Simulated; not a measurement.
# NaYH3, r2SCAN: a self-consistent calculation at fixed positions

Program: an electronic-structure code (development build), plane waves with its own PAW datasets. The cell is a known structure type with other elements put in, at an estimated volume. It was generated, and needn't be a real material.

## Input

Lengths are in Å, energies in eV and positions fractional. Keys for the starting density, mixing and convergence are left out.

```yaml
crystal:
  lattice:
    - [3.673921, 0.0, 0.0]
    - [0.0, 3.673921, 0.0]
    - [0.0, 0.0, 3.673921]
  atoms:
    - { symbol: Na, position: [0.5, 0.5, 0.5] }
    - { symbol: "Y", position: [0.0, 0.0, 0.0] }
    - { symbol: H, position: [0.0, 0.0, 0.5] }
    - { symbol: H, position: [0.5, 0.0, 0.0] }
    - { symbol: H, position: [0.0, 0.5, 0.0] }
kpoints:
  mp_grid: { grid: [5, 5, 5], shift: [0.5, 0.5, 0.5] }
magnetization:
  spin_polarized: false
scf:
  occupations: { method: fermi_dirac, width: 0.0275 }
  lower_state_search: "off"
hamiltonian:
  pseudopotentials: { kind: paw }
  xc: r2scan
basis:
  ecutwfc: 500
```

## Result

- Free energy: -5395.3909 eV per cell, -1079.0782 eV per atom (its zero depends on the PAW datasets)
- Energy extrapolated to zero smearing: -5395.3900 eV per cell
- Valence electrons: 23
- k-points at the start of the run: 10
- Spin: not polarised

Electrons near each atom are the smooth valence density's integral over a sphere (radii in Å: Na 1.40, Y 1.40, H 0.66). The spheres may overlap, only waves up to 11 Å⁻¹ are summed, and the values aren't ionic charges.

| Atom | Electrons |
|---|---|
| Na 1 | 8.41 |
| Y 2 | 9.50 |
| H 3 | 0.80 |
| H 4 | 0.80 |
| H 5 | 0.80 |

Long-wave Fourier components of the smooth valence density, as its integral over the cell times exp(-iG·r), in electrons:

| h k l | d, Å | Re | Im |
|---|---|---|---|
| 0 0 1 | 3.674 | 0.24 | 0.00 |
| 0 1 0 | 3.674 | 0.24 | 0.00 |
| 1 0 0 | 3.674 | 0.24 | 0.00 |
| 0 1 1 | 2.598 | 9.93 | 0.00 |
| 0 1 -1 | 2.598 | 9.93 | 0.00 |
| 1 0 1 | 2.598 | 9.93 | 0.00 |
| 1 0 -1 | 2.598 | 9.93 | 0.00 |
| 1 1 0 | 2.598 | 9.93 | 0.00 |
| 1 -1 0 | 2.598 | 9.93 | 0.00 |
| 1 1 1 | 2.121 | -4.08 | 0.00 |
| 1 1 -1 | 2.121 | -4.08 | 0.00 |
| 1 -1 1 | 2.121 | -4.08 | 0.00 |
| 1 -1 -1 | 2.121 | -4.08 | 0.00 |
| 0 0 2 | 1.837 | 8.91 | 0.00 |

This state isn't known to be the ground state.
